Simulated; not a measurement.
# Ho2Cs2Se6Zn2S, r2SCAN: a self-consistent calculation at fixed positions

Program: an electronic-structure code (development build), plane waves with its own PAW datasets. The cell is a crystal's, with a point defect. It was generated, and needn't be a real material.

## Input

Lengths are in Å, energies in eV and positions fractional. Keys for the starting density, mixing and convergence are left out.

```yaml
crystal:
  lattice:
    - [4.19827, 0.112206, -0.037826]
    - [1.884182, -7.893151, -0.070891]
    - [0.099868, -0.071636, -11.631008]
  atoms:
    - { symbol: Ho, position: [0.948667, 0.98885, 0.995623] }
    - { symbol: Ho, position: [0.989588, 0.021386, 0.501916] }
    - { symbol: Cs, position: [0.78015, 0.535055, 0.727802] }
    - { symbol: Cs, position: [0.217133, 0.476626, 0.262456] }
    - { symbol: Se, position: [0.370437, 0.289879, 0.946302] }
    - { symbol: Se, position: [0.58717, 0.802374, 0.44474] }
    - { symbol: Se, position: [0.588319, 0.778488, 0.053392] }
    - { symbol: Se, position: [0.341617, 0.246387, 0.556192] }
    - { symbol: Se, position: [0.055066, 0.919146, 0.759518] }
    - { symbol: Se, position: [0.931744, 0.123201, 0.258225] }
    - { symbol: Zn, position: [0.4785, 0.100429, 0.748252] }
    - { symbol: Zn, position: [0.581995, 0.909382, 0.24101] }
    - { symbol: S, position: [0.177449, 0.643711, 0.54779] }
kpoints:
  mp_grid: { grid: [5, 3, 2], shift: [0.5, 0.0, 0.5] }
magnetization:
  spin_polarized: false
scf:
  occupations: { method: fermi_dirac, width: 0.022 }
  lower_state_search: standard
hamiltonian:
  pseudopotentials: { kind: paw }
  xc: r2scan
total_charge: 1
basis:
  ecutwfc: 500
```

## Result

- Free energy: -74474.6927 eV per cell, -5728.8225 eV per atom (its zero depends on the PAW datasets)
- Energy extrapolated to zero smearing: -74474.6480 eV per cell
- Valence electrons: 185
- k-points at the start of the run: 15
- Spin: not polarised

Electrons near each atom are the smooth valence density's integral over a sphere (radii in Å: Ho 1.40, Cs 1.40, Se 1.40, Zn 1.40, S 1.32). The spheres may overlap, only waves up to 11 Å⁻¹ are summed, and the values aren't ionic charges.

| Atom | Electrons |
|---|---|
| Ho 1 | 18.77 |
| Ho 2 | 18.85 |
| Cs 3 | 6.69 |
| Cs 4 | 6.66 |
| Se 5 | 14.80 |
| Se 6 | 14.98 |
| Se 7 | 15.12 |
| Se 8 | 15.05 |
| Se 9 | 15.08 |
| Se 10 | 14.99 |
| Zn 11 | 11.10 |
| Zn 12 | 11.13 |
| S 13 | 5.08 |

Long-wave Fourier components of the smooth valence density, as its integral over the cell times exp(-iG·r), in electrons:

| h k l | d, Å | Re | Im |
|---|---|---|---|
| 0 0 1 | 11.629 | -6.34 | 2.61 |
| 0 1 0 | 7.940 | 66.9 | -1.02 |
| 0 1 1 | 6.599 | 9.95 | 0.52 |
| 0 1 -1 | 6.517 | -11.0 | 3.94 |
| 0 0 2 | 5.814 | 22.2 | -1.33 |
| 0 1 2 | 4.721 | 9.38 | 7.32 |
| 0 1 -2 | 4.661 | 4.19 | 1.51 |
| 1 0 0 | 4.109 | 2.90 | 0.33 |
| 1 1 0 | 4.001 | -0.74 | 10.2 |
| 0 2 0 | 3.970 | 6.75 | 9.06 |
| 1 0 1 | 3.892 | 14.0 | 10.3 |
| 0 0 3 | 3.876 | -0.12 | 4.99 |
| 1 0 -1 | 3.857 | -23.1 | 5.85 |
| 1 1 1 | 3.808 | -13.6 | 9.50 |

This state isn't known to be the ground state.
